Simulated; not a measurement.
# Bi4La2Al5In, PBE: a self-consistent calculation at fixed positions

Program: an electronic-structure code (development build), plane waves with its own PAW datasets. The cell is a crystal's, with a point defect. It was generated, and needn't be a real material.

## Input

Lengths are in Å, energies in eV and positions fractional. Keys for the starting density, mixing and convergence are left out.

```yaml
crystal:
  lattice:
    - [5.862689, 0.052774, -0.101713]
    - [-2.885641, 5.256506, 0.033374]
    - [-0.156098, -0.030981, 9.285967]
  atoms:
    - { symbol: Bi, position: [0.273897, 0.621473, 0.999813] }
    - { symbol: Bi, position: [0.359134, 0.652159, 0.480714] }
    - { symbol: Bi, position: [0.699473, 0.36639, 0.994308] }
    - { symbol: Bi, position: [0.655446, 0.352904, 0.504524] }
    - { symbol: La, position: [0.973481, 0.009149, 0.000954] }
    - { symbol: La, position: [0.98132, 0.004038, 0.492416] }
    - { symbol: Al, position: [0.530063, 0.989023, 0.246698] }
    - { symbol: Al, position: [0.513646, 0.005015, 0.735448] }
    - { symbol: Al, position: [0.490255, 0.517379, 0.254039] }
    - { symbol: Al, position: [0.509559, 0.478969, 0.753058] }
    - { symbol: In, position: [0.99585, 0.506774, 0.243397] }
    - { symbol: Al, position: [0.974352, 0.51683, 0.738153] }
kpoints:
  mp_grid: { grid: [4, 4, 2], shift: [0.5, 0.5, 0.0] }
magnetization:
  spin_polarized: false
scf:
  occupations: { method: gaussian, width: 0.0373 }
  lower_state_search: "off"
hamiltonian:
  pseudopotentials: { kind: paw }
  xc: pbe
basis:
  ecutwfc: 420
```

## Result

- Free energy: -70368.5941 eV per cell, -5864.0495 eV per atom (its zero depends on the PAW datasets)
- Energy extrapolated to zero smearing: -70368.5924 eV per cell
- Valence electrons: 110
- k-points at the start of the run: 16
- Spin: not polarised

Electrons near each atom are the smooth valence density's integral over a sphere (radii in Å: Bi 1.40, La 1.40, Al 1.40, In 1.40). The spheres may overlap, only waves up to 11 Å⁻¹ are summed, and the values aren't ionic charges.

| Atom | Electrons |
|---|---|
| Bi 1 | 13.10 |
| Bi 2 | 13.16 |
| Bi 3 | 13.14 |
| Bi 4 | 13.14 |
| La 5 | 8.21 |
| La 6 | 8.21 |
| Al 7 | 1.99 |
| Al 8 | 1.92 |
| Al 9 | 2.20 |
| Al 10 | 2.11 |
| In 11 | 11.72 |
| Al 12 | 2.09 |

Long-wave Fourier components of the smooth valence density, as its integral over the cell times exp(-iG·r), in electrons:

| h k l | d, Å | Re | Im |
|---|---|---|---|
| 0 0 1 | 9.282 | 0.22 | -10.9 |
| 0 1 0 | 5.282 | -27.8 | -0.37 |
| 1 0 0 | 5.162 | 0.58 | 3.37 |
| 1 -1 0 | 5.087 | -17.1 | 1.69 |
| 0 0 2 | 4.641 | 40.3 | 2.17 |
| 0 1 -1 | 4.603 | -5.21 | -9.41 |
| 0 1 1 | 4.579 | -0.37 | 7.48 |
| 1 0 -1 | 4.576 | 10.0 | 7.55 |
| 1 -1 -1 | 4.511 | -8.15 | -8.25 |
| 1 0 1 | 4.450 | 6.70 | -9.04 |
| 1 -1 1 | 4.412 | -3.08 | 7.96 |
| 1 0 -2 | 3.509 | -12.6 | 2.78 |
| 0 1 -2 | 3.497 | -2.39 | -0.96 |
| 0 1 2 | 3.476 | -5.79 | -1.83 |

This state isn't known to be the ground state.
